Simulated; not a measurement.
# O4Bi2KCs, revPBE: a self-consistent calculation at fixed positions

Program: an electronic-structure code (development build), plane waves with its own PAW datasets. The cell is a crystal's, with a point defect. It was generated, and needn't be a real material.

## Input

Lengths are in Å, energies in eV and positions fractional. Keys for the starting density, mixing and convergence are left out.

```yaml
crystal:
  lattice:
    - [4.109238, 4.110537, 0.085223]
    - [3.953442, -3.956162, -0.023092]
    - [3.48131, 0.000229, -5.015969]
  atoms:
    - { symbol: O, position: [0.548035, 0.922016, 0.712073] }
    - { symbol: O, position: [0.083278, 0.472474, 0.77997] }
    - { symbol: O, position: [0.452576, 0.084084, 0.276833] }
    - { symbol: O, position: [0.904439, 0.546228, 0.218205] }
    - { symbol: Bi, position: [0.158334, 0.839376, 0.750629] }
    - { symbol: Bi, position: [0.853808, 0.155354, 0.232307] }
    - { symbol: K, position: [0.617482, 0.390309, 0.743842] }
    - { symbol: Cs, position: [0.379402, 0.612676, 0.251753] }
kpoints:
  mp_grid: { grid: [4, 4, 4], shift: [0.0, 0.0, 0.0] }
magnetization:
  spin_polarized: false
scf:
  occupations: { method: fermi_dirac }
  lower_state_search: "off"
hamiltonian:
  pseudopotentials: { kind: paw }
  xc: revpbe
basis:
  ecutwfc: 420
```

## Result

- Free energy: -34307.4409 eV per cell, -4288.4301 eV per atom (its zero depends on the PAW datasets)
- Energy extrapolated to zero smearing: -34307.4406 eV per cell
- Valence electrons: 72
- k-points at the start of the run: 36
- Spin: not polarised

Electrons near each atom are the smooth valence density's integral over a sphere (radii in Å: O 0.95, Bi 1.40, K 1.40, Cs 1.40). The spheres may overlap, only waves up to 11 Å⁻¹ are summed, and the values aren't ionic charges.

| Atom | Electrons |
|---|---|
| O 1 | 5.57 |
| O 2 | 5.67 |
| O 3 | 5.57 |
| O 4 | 5.59 |
| Bi 5 | 12.84 |
| Bi 6 | 12.70 |
| K 7 | 7.88 |
| Cs 8 | 6.80 |

Long-wave Fourier components of the smooth valence density, as its integral over the cell times exp(-iG·r), in electrons:

| h k l | d, Å | Re | Im |
|---|---|---|---|
| 1 0 0 | 5.253 | 2.35 | 0.48 |
| 0 0 1 | 5.041 | 0.86 | 1.05 |
| 0 1 0 | 5.018 | 1.48 | 0.05 |
| 1 0 1 | 4.809 | 17.1 | -0.47 |
| 0 1 1 | 4.760 | -16.2 | -2.16 |
| 1 -1 0 | 4.030 | -20.5 | -1.93 |
| 1 1 1 | 4.002 | -0.31 | 1.66 |
| 1 1 0 | 3.327 | 7.65 | -0.08 |
| 1 -1 -1 | 3.189 | -11.1 | 1.80 |
| 1 -1 1 | 3.108 | 10.2 | -0.51 |
| 1 0 -1 | 3.044 | -5.50 | 2.28 |
| 1 1 2 | 2.972 | -9.37 | -1.25 |
| 0 1 -1 | 2.962 | 7.51 | 1.32 |
| 2 0 1 | 2.891 | 33.7 | 0.96 |

This state isn't known to be the ground state.
